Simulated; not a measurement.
# VBe8O9, PBE +U: a self-consistent calculation at fixed positions

Program: an electronic-structure code (development build), plane waves with its own PAW datasets. The cell is a slab in vacuum. It was generated, and needn't be a real material.

## Input

Lengths are in Å, energies in eV and positions fractional. Keys for the starting density, mixing and convergence are left out.

```yaml
crystal:
  lattice:
    - [8.12176659, 0.0, 0.0]
    - [-4.06088329, 7.03365619, 0.0]
    - [0.0, 0.0, 12.0]
  atoms:
    - { symbol: V, position: [0.0, 0.0, 0.5], spin: 3.0 }
    - { symbol: Be, position: [0.0, 0.333333333, 0.5] }
    - { symbol: Be, position: [0.0, 0.666666667, 0.5] }
    - { symbol: Be, position: [0.333333333, 0.0, 0.5] }
    - { symbol: Be, position: [0.333333333, 0.333333333, 0.5] }
    - { symbol: Be, position: [0.333333333, 0.666666667, 0.5] }
    - { symbol: Be, position: [0.666666667, 0.0, 0.5] }
    - { symbol: Be, position: [0.666666667, 0.333333333, 0.5] }
    - { symbol: Be, position: [0.666666667, 0.666666667, 0.5] }
    - { symbol: O, position: [0.120428091, 0.240856183, 0.5] }
    - { symbol: O, position: [0.111111111, 0.555555556, 0.5] }
    - { symbol: O, position: [0.120428091, 0.879571909, 0.5] }
    - { symbol: O, position: [0.444444444, 0.222222222, 0.5] }
    - { symbol: O, position: [0.444444444, 0.555555556, 0.5] }
    - { symbol: O, position: [0.444444444, 0.888888889, 0.5] }
    - { symbol: O, position: [0.777777778, 0.222222222, 0.5] }
    - { symbol: O, position: [0.777777778, 0.555555556, 0.5] }
    - { symbol: O, position: [0.759143817, 0.879571909, 0.5] }
kpoints:
  mp_grid: { grid: [3, 3, 1], shift: [0.0, 0.0, 0.0] }
magnetization:
  spin_polarized: true
scf:
  occupations: { method: fermi_dirac, width: 0.0387 }
hamiltonian:
  pseudopotentials: { kind: paw }
  xc: pbe
  hubbard:
    projectors: all-electron-ortho-atomic
    sites: [{ species: V, l: d, u_eff: 6.39 }]
basis:
  ecutwfc: 420
```

## Result

- Free energy: -8776.9718 eV per cell, -487.6095 eV per atom (its zero depends on the PAW datasets)
- Energy extrapolated to zero smearing: -8776.9718 eV per cell
- Valence electrons: 83
- k-points at the start of the run: 3
- Spin: collinear
- Total spin moment of the cell: about 3.0 μB

Electrons near each atom are the smooth valence density's integral over a sphere (radii in Å: V 1.40, Be 1.31, O 0.95). The spheres may overlap, only waves up to 11 Å⁻¹ are summed, and the values aren't ionic charges. The spin moments are the program's own, from other spheres that don't overlap.

| Atom | Electrons | Spin moment, μB |
|---|---|---|
| V 1 | 14.48 | 1.62 |
| Be 2 | 4.73 | 0.00 |
| Be 3 | 4.73 | 0.00 |
| Be 4 | 4.73 | 0.00 |
| Be 5 | 4.73 | 0.00 |
| Be 6 | 4.43 | 0.00 |
| Be 7 | 4.73 | 0.00 |
| Be 8 | 4.42 | 0.00 |
| Be 9 | 4.73 | 0.00 |
| O 10 | 6.05 | -0.01 |
| O 11 | 5.90 | 0.00 |
| O 12 | 6.05 | -0.01 |
| O 13 | 5.90 | 0.00 |
| O 14 | 5.90 | 0.00 |
| O 15 | 5.90 | 0.00 |
| O 16 | 5.90 | 0.00 |
| O 17 | 5.90 | 0.00 |
| O 18 | 6.05 | -0.01 |

Eigenvalues of the Hubbard occupation matrices (spin up; spin down):

- V 1 3d: 0.20 0.20 0.79 0.98 0.98; 0.05 0.06 0.06 0.17 0.17

Long-wave Fourier components of the smooth valence density, as its integral over the cell times exp(-iG·r), in electrons:

| h k l | d, Å | Re | Im |
|---|---|---|---|
| 0 0 1 | 12.000 | -80.4 | 0.00 |
| 1 0 0 | 7.034 | 9.11 | -0.49 |
| 0 1 0 | 7.034 | 9.11 | 0.49 |
| 1 -1 0 | 7.034 | 9.11 | 0.49 |
| 1 0 1 | 6.068 | -8.86 | 0.48 |
| 1 0 -1 | 6.068 | -8.86 | 0.48 |
| 0 1 1 | 6.068 | -8.86 | -0.48 |
| 0 1 -1 | 6.068 | -8.86 | -0.48 |
| 1 -1 1 | 6.068 | -8.86 | -0.48 |
| 1 -1 -1 | 6.068 | -8.86 | -0.48 |
| 0 0 2 | 6.000 | 73.6 | 0.00 |
| 0 1 2 | 4.565 | 8.23 | 0.44 |
| 0 1 -2 | 4.565 | 8.23 | 0.44 |
| 1 0 2 | 4.565 | 8.23 | -0.44 |

This state isn't known to be the ground state.
